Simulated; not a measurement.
# P2LaRe2, r2SCAN: a self-consistent calculation at fixed positions

Program: an electronic-structure code (development build), plane waves with its own PAW datasets. The cell is a known structure type with other elements put in, then strained and with its atoms displaced. It was generated, and needn't be a real material.

## Input

Lengths are in Å, energies in eV and positions fractional. Keys for the starting density, mixing and convergence are left out.

```yaml
crystal:
  lattice:
    - [0.00177, 4.088335, -0.001106]
    - [4.092208, 0.00177, -0.000907]
    - [2.04808, 2.046382, -4.928161]
  atoms:
    - { symbol: P, position: [0.41219, 0.392355, 0.243983] }
    - { symbol: P, position: [0.624032, 0.595316, 0.757071] }
    - { symbol: La, position: [0.037132, 0.064933, 0.966564] }
    - { symbol: Re, position: [0.73925, 0.244548, 0.523186] }
    - { symbol: Re, position: [0.216682, 0.689316, 0.507565] }
kpoints:
  mp_grid: { grid: [5, 5, 4], shift: [0.0, 0.0, 0.5] }
magnetization:
  spin_polarized: false
scf:
  occupations: { method: fermi_dirac }
  lower_state_search: "off"
hamiltonian:
  pseudopotentials: { kind: paw }
  xc: r2scan
basis:
  ecutwfc: 500
```

## Result

- Free energy: -29546.3866 eV per cell, -5909.2773 eV per atom (its zero depends on the PAW datasets)
- Energy extrapolated to zero smearing: -29546.3431 eV per cell
- Valence electrons: 51
- k-points at the start of the run: 50
- Spin: not polarised

Electrons near each atom are the smooth valence density's integral over a sphere (radii in Å: P 1.39, La 1.40, Re 1.40). The spheres may overlap, only waves up to 11 Å⁻¹ are summed, and the values aren't ionic charges.

| Atom | Electrons |
|---|---|
| P 1 | 5.30 |
| P 2 | 5.56 |
| La 3 | 8.48 |
| Re 4 | 14.18 |
| Re 5 | 14.24 |

Long-wave Fourier components of the smooth valence density, as its integral over the cell times exp(-iG·r), in electrons:

| h k l | d, Å | Re | Im |
|---|---|---|---|
| 0 0 1 | 4.927 | -16.3 | 3.87 |
| 0 1 1 | 3.780 | 6.86 | -0.75 |
| 0 1 0 | 3.779 | -2.51 | -3.21 |
| 1 0 1 | 3.777 | -0.17 | 0.16 |
| 1 0 0 | 3.776 | 2.85 | -0.66 |
| 1 1 1 | 2.893 | -8.23 | -5.72 |
| 1 -1 0 | 2.891 | -8.91 | 1.25 |
| 0 1 2 | 2.562 | 0.99 | 0.06 |
| 1 0 2 | 2.561 | 6.94 | 0.19 |
| 0 1 -1 | 2.561 | 5.38 | -1.06 |
| 1 0 -1 | 2.560 | 3.71 | -1.45 |
| 1 1 2 | 2.496 | 14.5 | 1.36 |
| 1 1 0 | 2.494 | 14.7 | 2.75 |
| 1 -1 1 | 2.494 | 15.6 | -1.18 |

This state isn't known to be the ground state.
